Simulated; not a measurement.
# Ir3Nb, LDA with spin-orbit coupling: a self-consistent calculation at fixed positions

Program: an electronic-structure code (development build), plane waves with its own PAW datasets. The cell is a known structure type with other elements put in, at an estimated volume. It was generated, and needn't be a real material.

## Input

Lengths are in Å, energies in eV and positions fractional. Keys for the starting density, mixing and convergence are left out.

```yaml
crystal:
  lattice:
    - [3.91449057, 0.0, 0.0]
    - [0.0, 3.91449057, 0.0]
    - [0.0, 0.0, 3.91449057]
  atoms:
    - { symbol: Ir, position: [0.0, 0.5, 0.5], spin: 1, spin_axis: [1.0, 0.0, 0.0] }
    - { symbol: Ir, position: [0.5, 0.0, 0.5], spin: 1, spin_axis: [1.0, 0.0, 0.0] }
    - { symbol: Ir, position: [0.5, 0.5, 0.0], spin: 1, spin_axis: [1.0, 0.0, 0.0] }
    - { symbol: Nb, position: [0.0, 0.0, 0.0], spin: 1, spin_axis: [1.0, 0.0, 0.0] }
kpoints:
  mp_grid: { grid: [5, 5, 5], shift: [0.5, 0.5, 0.5] }
magnetization:
  noncollinear: true
  spin_orbit: true
scf:
  occupations: { method: methfessel_paxton, width: 0.0689 }
hamiltonian:
  pseudopotentials: { kind: paw_fr }
  xc: lda
basis:
  ecutwfc: 420
```

## Result

- Free energy: -39527.9849 eV per cell, -9881.9962 eV per atom (its zero depends on the PAW datasets)
- Energy extrapolated to zero smearing: -39527.9840 eV per cell
- Valence electrons: 64
- k-points at the start of the run: 18
- Spin: spinor wavefunctions, with every site's spin moment under 0.01 μB

Electrons near each atom are the smooth valence density's integral over a sphere (radii in Å: Ir 1.40, Nb 1.40). The spheres may overlap, only waves up to 11 Å⁻¹ are summed, and the values aren't ionic charges.

| Atom | Electrons |
|---|---|
| Ir 1 | 16.18 |
| Ir 2 | 16.18 |
| Ir 3 | 16.18 |
| Nb 4 | 11.55 |

Long-wave Fourier components of the smooth valence density, as its integral over the cell times exp(-iG·r), in electrons:

| h k l | d, Å | Re | Im |
|---|---|---|---|
| 0 0 1 | 3.914 | -3.62 | 0.00 |
| 0 1 0 | 3.914 | -3.62 | 0.00 |
| 1 0 0 | 3.914 | -3.62 | 0.00 |
| 0 1 1 | 2.768 | -2.99 | 0.00 |
| 0 1 -1 | 2.768 | -2.99 | 0.00 |
| 1 0 1 | 2.768 | -2.99 | 0.00 |
| 1 0 -1 | 2.768 | -2.99 | 0.00 |
| 1 1 0 | 2.768 | -2.99 | 0.00 |
| 1 -1 0 | 2.768 | -2.99 | 0.00 |
| 1 1 1 | 2.260 | 25.3 | 0.00 |
| 1 1 -1 | 2.260 | 25.3 | 0.00 |
| 1 -1 1 | 2.260 | 25.3 | 0.00 |
| 1 -1 -1 | 2.260 | 25.3 | 0.00 |
| 0 0 2 | 1.957 | 19.8 | 0.00 |

This state isn't known to be the ground state.
